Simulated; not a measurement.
# PbSe, PBE: a self-consistent calculation at fixed positions

Program: an electronic-structure code (development build), plane waves with its own PAW datasets. The cell is disordered. It was generated, and needn't be a real material.

## Input

Lengths are in Å, energies in eV and positions fractional. Keys for the starting density, mixing and convergence are left out.

```yaml
crystal:
  lattice:
    - [3.335408, -0.803329, -0.002504]
    - [0.622199, 3.950417, 0.347027]
    - [0.21086, -0.530654, 4.661051]
  atoms:
    - { symbol: Pb, position: [0.744912, 0.236893, 0.948883] }
    - { symbol: Se, position: [0.206296, 0.742549, 0.373588] }
kpoints:
  mp_grid: { grid: [5, 5, 4], shift: [0.0, 0.5, 0.0] }
magnetization:
  spin_polarized: false
scf:
  occupations: { method: fermi_dirac }
  lower_state_search: "off"
hamiltonian:
  pseudopotentials: { kind: paw }
  xc: pbe
basis:
  ecutwfc: 420
```

## Result

- Free energy: -17375.7754 eV per cell, -8687.8877 eV per atom (its zero depends on the PAW datasets)
- Energy extrapolated to zero smearing: -17375.7596 eV per cell
- Valence electrons: 30
- k-points at the start of the run: 51
- Spin: not polarised

Electrons near each atom are the smooth valence density's integral over a sphere (radii in Å: Pb 1.40, Se 1.40). The spheres may overlap, only waves up to 11 Å⁻¹ are summed, and the values aren't ionic charges.

| Atom | Electrons |
|---|---|
| Pb 1 | 11.79 |
| Se 2 | 14.73 |

Long-wave Fourier components of the smooth valence density, as its integral over the cell times exp(-iG·r), in electrons:

| h k l | d, Å | Re | Im |
|---|---|---|---|
| 0 0 1 | 4.684 | 0.38 | -6.37 |
| 0 1 0 | 4.001 | 0.18 | 3.25 |
| 1 0 0 | 3.412 | 2.93 | -3.03 |
| 0 1 -1 | 3.062 | -9.29 | -15.4 |
| 0 1 1 | 3.023 | 11.1 | -14.1 |
| 1 0 1 | 2.852 | -11.6 | 11.6 |
| 1 -1 0 | 2.703 | -16.4 | -1.94 |
| 1 0 -1 | 2.672 | 6.84 | 14.9 |
| 1 1 0 | 2.501 | 15.0 | 3.68 |
| 1 -1 1 | 2.408 | -0.75 | 6.27 |
| 0 0 2 | 2.342 | 4.26 | 12.3 |
| 1 -1 -1 | 2.280 | 2.42 | -2.75 |
| 1 1 1 | 2.245 | 0.90 | -5.53 |
| 1 1 -1 | 2.169 | -2.62 | 2.76 |

This state isn't known to be the ground state.
